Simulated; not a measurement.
# K2Se4Nb2, PBE: a self-consistent calculation at fixed positions

Program: an electronic-structure code (development build), plane waves with its own PAW datasets. The cell is a crystal's, with a point defect. It was generated, and needn't be a real material.

## Input

Lengths are in Å, energies in eV and positions fractional. Keys for the starting density, mixing and convergence are left out.

```yaml
crystal:
  lattice:
    - [3.525711, 0.048243, 0.001429]
    - [-1.721076, 3.24706, -0.033578]
    - [0.006995, -0.185812, 16.819813]
  atoms:
    - { symbol: K, position: [0.026309, 0.009103, 0.999442] }
    - { symbol: K, position: [0.010928, 0.982884, 0.503316] }
    - { symbol: Se, position: [0.339644, 0.686677, 0.150914] }
    - { symbol: Nb, position: [0.657583, 0.325066, 0.652335] }
    - { symbol: Se, position: [0.33536, 0.624878, 0.351381] }
    - { symbol: Se, position: [0.679299, 0.308559, 0.841068] }
    - { symbol: Nb, position: [0.018828, 0.015977, 0.254848] }
    - { symbol: Se, position: [0.947876, 0.943727, 0.754358] }
kpoints:
  mp_grid: { grid: [6, 6, 1], shift: [0.0, 0.0, 0.0] }
magnetization:
  spin_polarized: false
scf:
  occupations: { method: fermi_dirac }
  lower_state_search: "off"
hamiltonian:
  pseudopotentials: { kind: paw }
  xc: pbe
basis:
  ecutwfc: 420
```

## Result

- Free energy: -34057.2806 eV per cell, -4257.1601 eV per atom (its zero depends on the PAW datasets)
- Energy extrapolated to zero smearing: -34057.1750 eV per cell
- Valence electrons: 108
- k-points at the start of the run: 20
- Spin: not polarised

Electrons near each atom are the smooth valence density's integral over a sphere (radii in Å: K 1.40, Se 1.40, Nb 1.40). The spheres may overlap, only waves up to 11 Å⁻¹ are summed, and the values aren't ionic charges.

| Atom | Electrons |
|---|---|
| K 1 | 7.86 |
| K 2 | 7.94 |
| Se 3 | 15.08 |
| Nb 4 | 11.13 |
| Se 5 | 15.15 |
| Se 6 | 15.07 |
| Nb 7 | 11.18 |
| Se 8 | 15.19 |

Long-wave Fourier components of the smooth valence density, as its integral over the cell times exp(-iG·r), in electrons:

| h k l | d, Å | Re | Im |
|---|---|---|---|
| 0 0 1 | 16.817 | 1.08 | 1.43 |
| 0 0 2 | 8.409 | -30.2 | 4.01 |
| 0 0 3 | 5.606 | -4.26 | -6.95 |
| 0 0 4 | 4.204 | -2.46 | -6.28 |
| 0 0 5 | 3.363 | 3.78 | 9.23 |
| 0 1 0 | 3.270 | 8.78 | 5.08 |
| 0 1 -1 | 3.222 | -22.5 | -8.93 |
| 0 1 1 | 3.197 | 26.4 | 5.91 |
| 1 0 0 | 3.138 | 7.64 | -1.77 |
| 1 0 -1 | 3.090 | 32.2 | -4.02 |
| 1 0 1 | 3.079 | -33.1 | 7.91 |
| 0 1 -2 | 3.069 | -6.19 | 1.29 |
| 1 -1 0 | 3.069 | 8.01 | 4.03 |
| 0 1 2 | 3.026 | 5.19 | -5.29 |

This state isn't known to be the ground state.
